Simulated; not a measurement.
# S2Tl4, PBE: a self-consistent calculation at fixed positions

Program: an electronic-structure code (development build), plane waves with its own PAW datasets. The cell is strained, with displaced atoms. It was generated, and needn't be a real material.

## Input

Lengths are in Å, energies in eV and positions fractional. Keys for the starting density, mixing and convergence are left out.

```yaml
crystal:
  lattice:
    - [6.160512, 0.041628, 0.012152]
    - [-3.044204, 5.355094, -0.029604]
    - [0.015875, -0.035491, 8.198686]
  atoms:
    - { symbol: S, position: [0.342548, 0.656289, 0.24758] }
    - { symbol: S, position: [0.661158, 0.329852, 0.755256] }
    - { symbol: Tl, position: [0.000636, 0.00225, 0.995707] }
    - { symbol: Tl, position: [0.997922, 0.005822, 0.495365] }
    - { symbol: Tl, position: [0.651367, 0.325016, 0.248568] }
    - { symbol: Tl, position: [0.33082, 0.670715, 0.759937] }
kpoints:
  mp_grid: { grid: [4, 4, 3], shift: [0.5, 0.0, 0.5] }
magnetization:
  spin_polarized: false
scf:
  occupations: { method: fermi_dirac }
  lower_state_search: "off"
hamiltonian:
  pseudopotentials: { kind: paw }
  xc: pbe
basis:
  ecutwfc: 420
```

## Result

- Free energy: -47579.6700 eV per cell, -7929.9450 eV per atom (its zero depends on the PAW datasets)
- Energy extrapolated to zero smearing: -47579.6629 eV per cell
- Valence electrons: 64
- k-points at the start of the run: 24
- Spin: not polarised

Electrons near each atom are the smooth valence density's integral over a sphere (radii in Å: S 1.32, Tl 1.40). The spheres may overlap, only waves up to 11 Å⁻¹ are summed, and the values aren't ionic charges.

| Atom | Electrons |
|---|---|
| S 1 | 4.97 |
| S 2 | 4.97 |
| Tl 3 | 11.07 |
| Tl 4 | 11.07 |
| Tl 5 | 11.08 |
| Tl 6 | 11.08 |

Long-wave Fourier components of the smooth valence density, as its integral over the cell times exp(-iG·r), in electrons:

| h k l | d, Å | Re | Im |
|---|---|---|---|
| 0 0 1 | 8.198 | 1.11 | -0.05 |
| 1 0 0 | 5.376 | 4.19 | -0.45 |
| 0 1 0 | 5.375 | 5.79 | -0.88 |
| 1 -1 0 | 5.314 | 5.85 | 0.42 |
| 0 1 -1 | 4.513 | 8.86 | 0.49 |
| 1 0 -1 | 4.498 | -9.05 | -1.50 |
| 1 0 1 | 4.494 | 8.17 | 0.43 |
| 0 1 1 | 4.477 | -9.67 | 0.67 |
| 1 -1 1 | 4.475 | -8.92 | -1.14 |
| 1 -1 -1 | 4.444 | 8.04 | 1.11 |
| 0 0 2 | 4.099 | -7.96 | 2.10 |
| 0 1 -2 | 3.273 | 25.7 | -0.51 |
| 1 0 -2 | 3.261 | 25.4 | 0.02 |
| 1 0 2 | 3.258 | 26.7 | 0.84 |

This state isn't known to be the ground state.
